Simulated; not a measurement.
# B4Tb2, PBE +U: a self-consistent calculation at fixed positions

Program: an electronic-structure code (development build), plane waves with its own PAW datasets. The cell is strained, with displaced atoms. It was generated, and needn't be a real material.

## Input

Lengths are in Å, energies in eV and positions fractional. Keys for the starting density, mixing and convergence are left out.

```yaml
crystal:
  lattice:
    - [3.317509, 0.13103, -3.913818]
    - [-1.608839, 2.855583, -0.053876]
    - [3.26194, -0.047838, 3.866716]
  atoms:
    - { symbol: B, position: [0.418797, 0.669153, 0.930356] }
    - { symbol: B, position: [0.898245, 0.658603, 0.421311] }
    - { symbol: B, position: [0.081124, 0.331612, 0.584577] }
    - { symbol: B, position: [0.588301, 0.330544, 0.074246] }
    - { symbol: Tb, position: [0.99641, 0.009679, 0.993044], spin: 6.0 }
    - { symbol: Tb, position: [0.497338, 0.005419, 0.498463], spin: 6.0 }
kpoints:
  mp_grid: { grid: [4, 6, 4], shift: [0.0, 0.5, 0.5] }
magnetization:
  spin_polarized: true
scf:
  occupations: { method: methfessel_paxton, width: 0.1521 }
hamiltonian:
  pseudopotentials: { kind: paw }
  xc: pbe
  hubbard:
    projectors: all-electron-ortho-atomic
    sites: [{ species: Tb, l: f, u_eff: 6.97 }]
basis:
  ecutwfc: 420
```

## Result

- Free energy: -20513.1596 eV per cell, -3418.8599 eV per atom (its zero depends on the PAW datasets)
- Energy extrapolated to zero smearing: -20513.1601 eV per cell
- Valence electrons: 50
- k-points at the start of the run: 48
- Spin: collinear
- Total spin moment of the cell: about 12.4 μB

Electrons near each atom are the smooth valence density's integral over a sphere (radii in Å: B 1.15, Tb 1.40). The spheres may overlap, only waves up to 11 Å⁻¹ are summed, and the values aren't ionic charges. The spin moments are the program's own, from other spheres that don't overlap.

| Atom | Electrons | Spin moment, μB |
|---|---|---|
| B 1 | 2.95 | -0.01 |
| B 2 | 2.94 | -0.02 |
| B 3 | 2.90 | -0.01 |
| B 4 | 2.99 | -0.02 |
| Tb 5 | 16.96 | 6.04 |
| Tb 6 | 16.96 | 6.04 |

Long-wave Fourier components of the smooth valence density, as the integral over the cell of the density times exp(-iG·r), in electrons:

| h k l | d, Å | Re | Im |
|---|---|---|---|
| 1 0 0 | 4.712 | -0.11 | 0.43 |
| 0 0 1 | 4.559 | 0.11 | 0.53 |
| 1 0 -1 | 3.887 | 19.7 | -0.50 |
| 0 1 -1 | 3.054 | -0.13 | -0.71 |
| 1 -1 0 | 2.984 | -0.01 | 0.37 |
| 1 0 1 | 2.885 | 19.5 | 1.03 |
| 0 1 0 | 2.873 | 19.5 | -1.10 |
| 1 -1 1 | 2.825 | 19.3 | 2.08 |
| 2 0 -1 | 2.395 | 0.06 | -0.47 |
| 1 1 -1 | 2.363 | 20.4 | -0.89 |
| 2 0 0 | 2.356 | 19.9 | 0.78 |
| 1 0 -2 | 2.334 | -0.10 | -0.43 |
| 0 1 -2 | 2.297 | 19.1 | -1.72 |
| 0 0 2 | 2.279 | 19.5 | 0.87 |

This state isn't known to be the ground state. An open f shell has many self-consistent states, and a run often ends in a higher one.
